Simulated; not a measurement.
# YTl, r2SCAN: a self-consistent calculation at fixed positions

Program: an electronic-structure code (development build), plane waves with its own PAW datasets. The cell is a known structure type with other elements put in, at an estimated volume. It was generated, and needn't be a real material.

## Input

Lengths are in Å, energies in eV and positions fractional. Keys for the starting density, mixing and convergence are left out.

```yaml
crystal:
  lattice:
    - [3.769803, 0.0, 0.0]
    - [0.0, 3.769803, 0.0]
    - [0.0, 0.0, 3.769803]
  atoms:
    - { symbol: "Y", position: [0.5, 0.5, 0.5] }
    - { symbol: Tl, position: [0.0, 0.0, 0.0] }
kpoints:
  mp_grid: { grid: [5, 5, 5], shift: [0.5, 0.5, 0.5] }
magnetization:
  spin_polarized: false
scf:
  occupations: { method: fermi_dirac }
  lower_state_search: "off"
hamiltonian:
  pseudopotentials: { kind: paw }
  xc: r2scan
basis:
  ecutwfc: 500
```

## Result

- Free energy: -15319.2701 eV per cell, -7659.6350 eV per atom (its zero depends on the PAW datasets)
- Energy extrapolated to zero smearing: -15319.2470 eV per cell
- Valence electrons: 24
- k-points at the start of the run: 10
- Spin: not polarised

Electrons near each atom are the smooth valence density's integral over a sphere (radii in Å: Y 1.40, Tl 1.40). The spheres may overlap, only waves up to 11 Å⁻¹ are summed, and the values aren't ionic charges.

| Atom | Electrons |
|---|---|
| Y 1 | 8.80 |
| Tl 2 | 11.44 |

Long-wave Fourier components of the smooth valence density, as its integral over the cell times exp(-iG·r), in electrons:

| h k l | d, Å | Re | Im |
|---|---|---|---|
| 0 0 1 | 3.770 | 2.06 | 0.00 |
| 0 1 0 | 3.770 | 2.06 | 0.00 |
| 1 0 0 | 3.770 | 2.06 | 0.00 |
| 0 1 1 | 2.666 | 10.5 | 0.00 |
| 0 1 -1 | 2.666 | 10.5 | 0.00 |
| 1 0 1 | 2.666 | 10.5 | 0.00 |
| 1 0 -1 | 2.666 | 10.5 | 0.00 |
| 1 1 0 | 2.666 | 10.5 | 0.00 |
| 1 -1 0 | 2.666 | 10.5 | 0.00 |
| 1 1 1 | 2.176 | 0.98 | 0.00 |
| 1 1 -1 | 2.176 | 0.98 | 0.00 |
| 1 -1 1 | 2.176 | 0.98 | 0.00 |
| 1 -1 -1 | 2.176 | 0.98 | 0.00 |
| 0 0 2 | 1.885 | 5.93 | 0.00 |

This state isn't known to be the ground state.
